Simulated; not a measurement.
# O4I2Bi2Ba2, r2SCANh: a self-consistent calculation at fixed positions

Program: an electronic-structure code (development build), plane waves with its own PAW datasets. The cell is strained, with displaced atoms. It was generated, and needn't be a real material.

## Input

Lengths are in Å, energies in eV and positions fractional. Keys for the starting density, mixing and convergence are left out.

```yaml
crystal:
  lattice:
    - [5.902736, -1.5e-05, 2.4e-05]
    - [2.951386, -6.840218, -0.000107]
    - [-2.3e-05, -9.9e-05, -5.679577]
  atoms:
    - { symbol: O, position: [0.192449, 0.008039, 0.968421] }
    - { symbol: O, position: [0.722183, 0.998911, 0.510093] }
    - { symbol: O, position: [0.781398, 0.971759, 0.980307] }
    - { symbol: O, position: [0.270742, 0.966387, 0.501652] }
    - { symbol: I, position: [0.77685, 0.490648, 0.763248] }
    - { symbol: I, position: [0.282387, 0.495831, 0.268444] }
    - { symbol: Bi, position: [0.081117, 0.842486, 0.756854] }
    - { symbol: Bi, position: [0.960323, 0.157886, 0.254399] }
    - { symbol: Ba, position: [0.387037, 0.202025, 0.753915] }
    - { symbol: Ba, position: [0.600918, 0.809804, 0.270494] }
kpoints:
  mp_grid: { grid: [2, 2, 2], shift: [0, 0, 0] }
magnetization:
  spin_polarized: false
scf:
  occupations: { method: fermi_dirac }
hamiltonian:
  pseudopotentials: { kind: paw }
  xc: r2scanh
basis:
  ecutwfc: 500
```

## Result

The hybrid ran on the mesh above. Its free energy and density were then corrected to a 4×3×3 mesh, by adding the change that an r2SCAN run showed between the two meshes.

- Free energy: -54085.7380 eV per cell, -5408.5738 eV per atom (its zero depends on the PAW datasets)
- Valence electrons: 108
- k-points at the start of the run: 8
- Spin: not polarised

Electrons near each atom are the smooth valence density's integral over a sphere (radii in Å: O 0.95, I 1.40, Bi 1.40, Ba 1.40). The spheres may overlap, only waves up to 11 Å⁻¹ are summed, and the values aren't ionic charges.

| Atom | Electrons |
|---|---|
| O 1 | 5.81 |
| O 2 | 5.68 |
| O 3 | 5.71 |
| O 4 | 5.74 |
| I 5 | 15.19 |
| I 6 | 15.18 |
| Bi 7 | 12.92 |
| Bi 8 | 12.58 |
| Ba 9 | 7.48 |
| Ba 10 | 7.59 |

Long-wave Fourier components of the smooth valence density, as the integral over the cell of the density times exp(-iG·r), in electrons:

| h k l | d, Å | Re | Im |
|---|---|---|---|
| 0 1 0 | 6.840 | 11.8 | 0.57 |
| 0 0 1 | 5.680 | -1.19 | 2.41 |
| 1 1 0 | 5.420 | 9.62 | -2.31 |
| 1 0 0 | 5.420 | 11.7 | -2.79 |
| 0 1 1 | 4.370 | -6.24 | 1.00 |
| 0 1 -1 | 4.370 | 6.57 | -2.40 |
| 1 0 -1 | 3.921 | 15.8 | -2.26 |
| 1 1 1 | 3.921 | 10.1 | -3.03 |
| 1 1 -1 | 3.921 | -5.29 | 0.53 |
| 1 0 1 | 3.921 | -4.98 | 6.33 |
| 1 2 0 | 3.609 | 1.19 | 0.44 |
| 1 -1 0 | 3.609 | 7.86 | 0.17 |
| 0 2 0 | 3.420 | 27.4 | 5.76 |
| 1 -1 -1 | 3.046 | -36.9 | 2.58 |

This state isn't known to be the ground state.
